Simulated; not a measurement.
# ThPd2Ge2, a composed functional: a self-consistent calculation at fixed positions

Program: an electronic-structure code (development build), plane waves with its own PAW datasets. The cell matches entry 1539345 of the Crystallography Open Database, at 0.981 times its volume per atom.

## Input

Lengths are in Å, energies in eV and positions fractional. Keys for the starting density, mixing and convergence are left out.

```yaml
crystal:
  lattice:
    - [0.0, 4.266977, 0.0]
    - [4.266977, 0.0, 0.0]
    - [2.133489, 2.133489, -5.019038]
  atoms:
    - { symbol: Th, position: [0.0, 0.0, 0.0] }
    - { symbol: Pd, position: [0.75, 0.25, 0.5] }
    - { symbol: Pd, position: [0.25, 0.75, 0.5] }
    - { symbol: Ge, position: [0.375, 0.375, 0.25] }
    - { symbol: Ge, position: [0.625, 0.625, 0.75] }
kpoints:
  mp_grid: { grid: [3, 3, 2], shift: [0, 0, 0] }
magnetization:
  spin_polarized: false
scf:
  occupations: { method: gaussian, width: 0.0256 }
hamiltonian:
  pseudopotentials: { kind: paw }
  xc:
    exchange: pbe
    correlation: pbe
    exx: { coeff: 0.316, omega: 0.312 }
basis:
  ecutwfc: 420
```

## Result

The hybrid ran on the mesh above. Its free energy and density were then corrected to a 5×5×4 mesh, by adding the change that a PBE run showed between the two meshes.

- Free energy: -35785.6076 eV per cell, -7157.1215 eV per atom (its zero depends on the PAW datasets)
- Valence electrons: 76
- k-points at the start of the run: 8
- Spin: not polarised

Electrons near each atom are the smooth valence density's integral over a sphere (radii in Å: Th 1.40, Pd 1.40, Ge 1.40). The spheres may overlap, only waves up to 11 Å⁻¹ are summed, and the values aren't ionic charges.

| Atom | Electrons |
|---|---|
| Th 1 | 8.39 |
| Pd 2 | 17.70 |
| Pd 3 | 17.70 |
| Ge 4 | 13.35 |
| Ge 5 | 13.35 |

Long-wave Fourier components of the smooth valence density, as its integral over the cell times exp(-iG·r), in electrons:

| h k l | d, Å | Re | Im |
|---|---|---|---|
| 0 0 1 | 5.019 | -22.9 | 0.00 |
| 0 1 0 | 3.927 | -9.78 | 0.00 |
| 0 1 1 | 3.927 | -9.79 | 0.00 |
| 1 0 0 | 3.927 | -9.78 | 0.00 |
| 1 0 1 | 3.927 | -9.79 | 0.00 |
| 1 1 1 | 3.017 | -0.44 | 0.00 |
| 1 -1 0 | 3.017 | -0.44 | 0.00 |
| 0 1 2 | 2.633 | 15.3 | 0.00 |
| 0 1 -1 | 2.633 | 15.3 | 0.00 |
| 1 0 2 | 2.633 | 15.3 | 0.00 |
| 1 0 -1 | 2.633 | 15.3 | 0.00 |
| 1 1 0 | 2.586 | 23.0 | 0.00 |
| 1 1 2 | 2.586 | 23.0 | 0.00 |
| 1 -1 1 | 2.586 | 23.0 | 0.00 |

This state isn't known to be the ground state.
